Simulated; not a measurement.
# Ho4P4In2, PBE: a self-consistent calculation at fixed positions

Program: an electronic-structure code (development build), plane waves with its own PAW datasets. The cell is a known structure type with other elements put in, at an estimated volume. It was generated, and needn't be a real material.

## Input

Lengths are in Å, energies in eV and positions fractional. Keys for the starting density, mixing and convergence are left out.

```yaml
crystal:
  lattice:
    - [0.0, 5.88277401, 0.0]
    - [5.11123933, -2.94138701, 0.0]
    - [1.91481182, 0.0, -7.86680419]
  atoms:
    - { symbol: Ho, position: [0.49104, 0.70288, 0.64786], spin: 4.0 }
    - { symbol: Ho, position: [0.78816, 0.29712, 0.85214], spin: 4.0 }
    - { symbol: Ho, position: [0.50896, 0.29712, 0.35214], spin: 4.0 }
    - { symbol: Ho, position: [0.21184, 0.70288, 0.14786], spin: 4.0 }
    - { symbol: P, position: [0.2688, 0.26626, 0.99699], spin: 0.0 }
    - { symbol: P, position: [0.00254, 0.73374, 0.50301], spin: 0.0 }
    - { symbol: P, position: [0.7312, 0.73374, 0.00301], spin: 0.0 }
    - { symbol: P, position: [0.99746, 0.26626, 0.49699], spin: 0.0 }
    - { symbol: In, position: [0.1345, 0.0, 0.75], spin: 0.0 }
    - { symbol: In, position: [0.8655, 0.0, 0.25], spin: 0.0 }
kpoints:
  mp_grid: { grid: [4, 4, 3], shift: [0.0, 0.0, 0.0] }
magnetization:
  spin_polarized: true
scf:
  occupations: { method: methfessel_paxton, width: 0.0414 }
hamiltonian:
  pseudopotentials: { kind: paw }
  xc: pbe
basis:
  ecutwfc: 420
```

## Result

- Free energy: -59502.3114 eV per cell, -5950.2311 eV per atom (its zero depends on the PAW datasets)
- Energy extrapolated to zero smearing: -59502.3112 eV per cell
- Valence electrons: 130
- k-points at the start of the run: 17
- Spin: collinear
- Total spin moment of the cell: about 13.6 μB

Electrons near each atom are the smooth valence density's integral over a sphere (radii in Å: Ho 1.40, P 1.39, In 1.40). The spheres may overlap, only waves up to 11 Å⁻¹ are summed, and the values aren't ionic charges. The spin moments are the program's own, from other spheres that don't overlap.

| Atom | Electrons | Spin moment, μB |
|---|---|---|
| Ho 1 | 18.83 | 3.43 |
| Ho 2 | 18.83 | 3.43 |
| Ho 3 | 18.83 | 3.43 |
| Ho 4 | 18.83 | 3.43 |
| P 5 | 4.41 | -0.04 |
| P 6 | 4.41 | -0.04 |
| P 7 | 4.41 | -0.04 |
| P 8 | 4.41 | -0.04 |
| In 9 | 11.56 | -0.01 |
| In 10 | 11.56 | -0.01 |

Long-wave Fourier components of the smooth valence density, as its integral over the cell times exp(-iG·r), in electrons:

| h k l | d, Å | Re | Im |
|---|---|---|---|
| 1 0 0 | 5.062 | -6.56 | 0.00 |
| 1 -1 0 | 5.062 | -6.56 | 0.00 |
| 0 1 0 | 4.966 | -0.92 | 0.00 |
| 1 0 1 | 4.511 | 8.11 | 0.00 |
| 1 -1 -1 | 4.511 | -8.11 | 0.00 |
| 1 0 -1 | 4.041 | 26.5 | 0.00 |
| 1 -1 1 | 4.041 | -26.5 | 0.00 |
| 0 0 2 | 3.933 | -25.2 | 0.00 |
| 0 1 2 | 3.514 | 41.8 | 0.00 |
| 1 0 2 | 3.305 | -28.9 | 0.00 |
| 1 -1 -2 | 3.305 | -28.9 | 0.00 |
| 2 -1 0 | 2.941 | -12.5 | 0.00 |
| 1 0 -2 | 2.939 | 25.0 | 0.00 |
| 1 -1 2 | 2.939 | 25.0 | 0.00 |

This state isn't known to be the ground state. An open f shell has many self-consistent states, and a run often ends in a higher one.
